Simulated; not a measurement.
# V2Y2F8, a composed functional: a self-consistent calculation at fixed positions

Program: an electronic-structure code (development build), plane waves with its own PAW datasets. The cell is a slab in vacuum. It was generated, and needn't be a real material.

## Input

Lengths are in Å, energies in eV and positions fractional. Keys for the starting density, mixing and convergence are left out.

```yaml
crystal:
  lattice:
    - [9.806153, 0.0, 0.0]
    - [-0.622613, -6.085531, 0.0]
    - [0.0, 0.0, 19.30070177]
  atoms:
    - { symbol: V, position: [0.062681, 0.454539, 0.44047823], spin: 2.0 }
    - { symbol: V, position: [0.914477, 0.934067, 0.55728707], spin: -2.0 }
    - { symbol: "Y", position: [0.299358, 0.773813, 0.51536314] }
    - { symbol: "Y", position: [0.678344, 0.616589, 0.47905559] }
    - { symbol: F, position: [0.89524, 0.478658, 0.44826714] }
    - { symbol: F, position: [0.855963, 0.979667, 0.47372961] }
    - { symbol: F, position: [0.56552, 0.878631, 0.53994123] }
    - { symbol: F, position: [0.356936, 0.066841, 0.4403985] }
    - { symbol: F, position: [0.086008, 0.915003, 0.54723639] }
    - { symbol: F, position: [0.612423, 0.334326, 0.55960151] }
    - { symbol: F, position: [0.406621, 0.510865, 0.45556011] }
    - { symbol: F, position: [0.12322, 0.418649, 0.51984059] }
kpoints:
  mp_grid: { grid: [2, 3, 1], shift: [0.0, 0.0, 0.0] }
magnetization:
  spin_polarized: true
scf:
  occupations: { method: methfessel_paxton, width: 0.097 }
hamiltonian:
  pseudopotentials: { kind: paw }
  xc: { exchange: rpbe, correlation: lda }
efield:
  axis: 3
  dipole_correction: true
basis:
  ecutwfc: 420
```

## Result

- Free energy: -20246.0726 eV per cell, -1687.1727 eV per atom (its zero depends on the PAW datasets)
- Energy extrapolated to zero smearing: -20246.0750 eV per cell
- Valence electrons: 104
- k-points at the start of the run: 4
- Spin: collinear
- Total spin moment of the cell: about 0.0 μB

Electrons near each atom are the smooth valence density's integral over a sphere (radii in Å: V 1.40, Y 1.40, F 0.96). The spheres may overlap, only waves up to 11 Å⁻¹ are summed, and the values aren't ionic charges. The spin moments are the program's own, from other spheres that don't overlap.

| Atom | Electrons | Spin moment, μB |
|---|---|---|
| V 1 | 13.66 | 1.73 |
| V 2 | 13.16 | -1.82 |
| Y 3 | 8.60 | 0.09 |
| Y 4 | 8.58 | -0.08 |
| F 5 | 6.85 | 0.01 |
| F 6 | 6.78 | -0.03 |
| F 7 | 6.66 | 0.00 |
| F 8 | 6.63 | 0.01 |
| F 9 | 6.82 | -0.01 |
| F 10 | 6.62 | -0.01 |
| F 11 | 6.66 | 0.00 |
| F 12 | 6.83 | 0.04 |

Long-wave Fourier components of the smooth valence density, as its integral over the cell times exp(-iG·r), in electrons:

| h k l | d, Å | Re | Im |
|---|---|---|---|
| 0 0 1 | 19.301 | -98.7 | -1.20 |
| 1 0 0 | 9.755 | 13.2 | 0.32 |
| 0 0 2 | 9.650 | 83.8 | 2.11 |
| 1 0 1 | 8.706 | -15.9 | -0.88 |
| 1 0 -1 | 8.706 | -8.37 | 0.41 |
| 1 0 2 | 6.861 | 15.8 | 1.11 |
| 1 0 -2 | 6.861 | 2.92 | -1.09 |
| 0 0 3 | 6.434 | -62.3 | -2.56 |
| 0 1 0 | 6.085 | -4.59 | 11.8 |
| 0 1 1 | 5.804 | 1.05 | -1.98 |
| 0 1 -1 | 5.804 | 7.78 | -21.6 |
| 1 -1 0 | 5.417 | 1.97 | 5.27 |
| 1 0 3 | 5.371 | -12.8 | -0.92 |
| 1 0 -3 | 5.371 | 1.74 | 1.57 |

This state isn't known to be the ground state.
